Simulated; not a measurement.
# Al6Pt3, a composed functional: a self-consistent calculation at fixed positions

Program: an electronic-structure code (development build), plane waves with its own PAW datasets. The cell is a known structure type with other elements put in, then strained and with its atoms displaced. It was generated, and needn't be a real material.

## Input

Lengths are in Å, energies in eV and positions fractional. Keys for the starting density, mixing and convergence are left out.

```yaml
crystal:
  lattice:
    - [3.478891, 5.529094, -0.218405]
    - [-3.200605, 5.368425, -0.121014]
    - [-0.057099, -0.114892, 3.792488]
  atoms:
    - { symbol: Al, position: [0.226185, 0.777381, 0.501001] }
    - { symbol: Al, position: [0.773043, 0.006619, 0.484397] }
    - { symbol: Al, position: [0.011115, 0.218081, 0.48926] }
    - { symbol: Al, position: [0.577092, 0.424683, 0.002434] }
    - { symbol: Al, position: [0.419781, 0.00866, 0.978218] }
    - { symbol: Al, position: [0.999978, 0.582757, 0.003398] }
    - { symbol: Pt, position: [0.315338, 0.34878, 0.522444] }
    - { symbol: Pt, position: [0.658017, 0.673715, 0.501511] }
    - { symbol: Pt, position: [0.003543, 0.996041, 0.007566] }
kpoints:
  mp_grid: { grid: [2, 2, 3], shift: [0, 0, 0] }
magnetization:
  spin_polarized: false
scf:
  occupations: { method: fermi_dirac, width: 0.0296 }
hamiltonian:
  pseudopotentials: { kind: paw }
  xc:
    exchange: pbe
    correlation: pbe
    exx: [{ coeff: 0.223, omega: 0.795 }, { coeff: 0.055 }]
basis:
  ecutwfc: 420
```

## Result

The hybrid ran on the mesh above. Its free energy and density were then corrected to a 3×3×5 mesh, by adding the change that a PBE run showed between the two meshes.

- Free energy: -40805.0452 eV per cell, -4533.8939 eV per atom (its zero depends on the PAW datasets)
- Valence electrons: 72
- k-points at the start of the run: 8
- Spin: not polarised

Electrons near each atom are the smooth valence density's integral over a sphere (radii in Å: Al 1.40, Pt 1.40). The spheres may overlap, only waves up to 11 Å⁻¹ are summed, and the values aren't ionic charges.

| Atom | Electrons |
|---|---|
| Al 1 | 2.78 |
| Al 2 | 2.67 |
| Al 3 | 2.87 |
| Al 4 | 2.09 |
| Al 5 | 2.10 |
| Al 6 | 2.12 |
| Pt 7 | 17.28 |
| Pt 8 | 17.21 |
| Pt 9 | 17.72 |

Long-wave Fourier components of the smooth valence density, as its integral over the cell times exp(-iG·r), in electrons:

| h k l | d, Å | Re | Im |
|---|---|---|---|
| 1 0 0 | 5.813 | 1.93 | -1.77 |
| 0 1 0 | 5.568 | 0.52 | 1.44 |
| 1 1 0 | 5.436 | 0.95 | -0.13 |
| 0 0 1 | 3.786 | -13.0 | 1.28 |
| 1 -1 0 | 3.336 | 34.3 | 3.02 |
| 1 0 -1 | 3.257 | 19.7 | 2.07 |
| 2 1 0 | 3.251 | 33.7 | 2.10 |
| 1 1 -1 | 3.199 | 23.0 | 1.93 |
| 0 1 -1 | 3.143 | 20.6 | 0.89 |
| 1 2 0 | 3.122 | 32.8 | -1.03 |
| 0 1 1 | 3.119 | 22.9 | -2.13 |
| 1 0 1 | 3.094 | 22.0 | -0.79 |
| 1 1 1 | 3.022 | 19.6 | -1.14 |
| 2 0 0 | 2.906 | -0.50 | -2.52 |

This state isn't known to be the ground state.
